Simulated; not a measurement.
# OsIn, r2SCAN: a self-consistent calculation at fixed positions

Program: an electronic-structure code (development build), plane waves with its own PAW datasets. The system is an isolated atom, molecule or cluster in a periodic box.

## Input

Lengths are in Å, energies in eV and positions fractional. Keys for the starting density, mixing and convergence are left out.

```yaml
crystal:
  lattice:
    - [10.74476, 0.0, 0.0]
    - [0.0, 11.377698, 0.0]
    - [0.0, 0.0, 12.511113]
  atoms:
    - { symbol: Os, position: [0.133467, 0.653274, 0.407555] }
    - { symbol: In, position: [0.025417, 0.52124, 0.199265] }
kpoints:
  mp_grid: { grid: [1, 1, 1], shift: [0.0, 0.0, 0.0] }
magnetization:
  spin_polarized: false
scf:
  occupations: { method: fermi_dirac }
  lower_state_search: "off"
hamiltonian:
  pseudopotentials: { kind: paw }
  xc: r2scan
basis:
  ecutwfc: 500
```

## Result

- Free energy: -16998.5331 eV per cell, -8499.2666 eV per atom (its zero depends on the PAW datasets)
- Energy extrapolated to zero smearing: -16998.3058 eV per cell
- Valence electrons: 29
- k-points at the start of the run: 1
- Spin: not polarised

Electrons near each atom are the smooth valence density's integral over a sphere (radii in Å: Os 1.40, In 1.40). The spheres may overlap, only waves up to 11 Å⁻¹ are summed, and the values aren't ionic charges.

| Atom | Electrons |
|---|---|
| Os 1 | 14.21 |
| In 2 | 11.19 |

Long-wave Fourier components of the smooth valence density, as its integral over the cell times exp(-iG·r), in electrons:

| h k l | d, Å | Re | Im |
|---|---|---|---|
| 0 0 1 | 12.511 | -9.22 | -20.2 |
| 0 1 0 | 11.378 | -20.9 | 14.3 |
| 1 0 0 | 10.745 | 22.3 | -13.4 |
| 0 1 1 | 8.418 | 11.7 | 6.00 |
| 0 1 -1 | 8.418 | -4.76 | -25.5 |
| 1 0 1 | 8.151 | -12.5 | -7.78 |
| 1 0 -1 | 8.151 | 3.18 | 25.0 |
| 1 1 0 | 7.812 | -7.78 | 17.7 |
| 1 -1 0 | 7.812 | -26.2 | -1.51 |
| 1 1 1 | 6.626 | 4.69 | -2.17 |
| 1 1 -1 | 6.626 | -16.7 | -19.0 |
| 1 -1 1 | 6.626 | 7.51 | 20.0 |
| 1 -1 -1 | 6.626 | 8.89 | -16.8 |
| 0 0 2 | 6.256 | -3.37 | 6.30 |

A later search on this cell and these settings reached a state 57 meV per atom lower, so the state above isn't the ground state.
